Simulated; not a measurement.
# Pr2MnCl3, PBE: a self-consistent calculation at fixed positions

Program: an electronic-structure code (development build), plane waves with its own PAW datasets. The cell is a known structure type with other elements put in, then strained and with its atoms displaced. It was generated, and needn't be a real material.

## Input

Lengths are in Å, energies in eV and positions fractional. Keys for the starting density, mixing and convergence are left out.

```yaml
crystal:
  lattice:
    - [0.040287, 4.003092, 0.002589]
    - [4.351791, 0.04386, -0.020179]
    - [2.229565, 2.018793, -7.265049]
  atoms:
    - { symbol: Pr, position: [0.311991, 0.336472, 0.294146] }
    - { symbol: Pr, position: [0.695156, 0.619977, 0.689929] }
    - { symbol: Mn, position: [0.052255, 0.025246, 0.983859] }
    - { symbol: Cl, position: [0.982987, 0.515606, 0.021078] }
    - { symbol: Cl, position: [0.100796, 0.183887, 0.68631] }
    - { symbol: Cl, position: [0.843326, 0.830297, 0.30827] }
kpoints:
  mp_grid: { grid: [5, 4, 3], shift: [0.5, 0.5, 0.5] }
magnetization:
  spin_polarized: false
scf:
  occupations: { method: fermi_dirac }
  lower_state_search: "off"
hamiltonian:
  pseudopotentials: { kind: paw }
  xc: pbe
basis:
  ecutwfc: 420
```

## Result

- Free energy: -21009.7595 eV per cell, -3501.6266 eV per atom (its zero depends on the PAW datasets)
- Energy extrapolated to zero smearing: -21009.2987 eV per cell
- Valence electrons: 62
- k-points at the start of the run: 30
- Spin: not polarised

Electrons near each atom are the smooth valence density's integral over a sphere (radii in Å: Pr 1.40, Mn 1.40, Cl 1.28). The spheres may overlap, only waves up to 11 Å⁻¹ are summed, and the values aren't ionic charges.

| Atom | Electrons |
|---|---|
| Pr 1 | 10.52 |
| Pr 2 | 10.57 |
| Mn 3 | 14.92 |
| Cl 4 | 6.53 |
| Cl 5 | 6.49 |
| Cl 6 | 6.38 |

Long-wave Fourier components of the smooth valence density, as its integral over the cell times exp(-iG·r), in electrons:

| h k l | d, Å | Re | Im |
|---|---|---|---|
| 0 0 1 | 7.256 | 8.39 | 0.18 |
| 0 1 1 | 4.178 | 5.61 | -1.40 |
| 0 1 0 | 4.157 | 1.56 | -3.12 |
| 1 0 0 | 3.860 | 16.6 | -2.13 |
| 1 0 1 | 3.857 | 8.06 | -2.42 |
| 0 0 2 | 3.628 | -1.77 | -0.15 |
| 0 1 2 | 3.250 | 12.1 | 4.91 |
| 0 1 -1 | 3.220 | 10.9 | -1.51 |
| 1 0 -1 | 3.086 | 18.1 | -5.52 |
| 1 0 2 | 3.082 | 16.9 | -2.67 |
| 1 1 1 | 2.976 | 23.8 | -0.67 |
| 1 -1 0 | 2.917 | 23.1 | -2.71 |
| 1 1 2 | 2.758 | 2.77 | -2.64 |
| 1 1 0 | 2.748 | -1.40 | -5.52 |

This state isn't known to be the ground state.
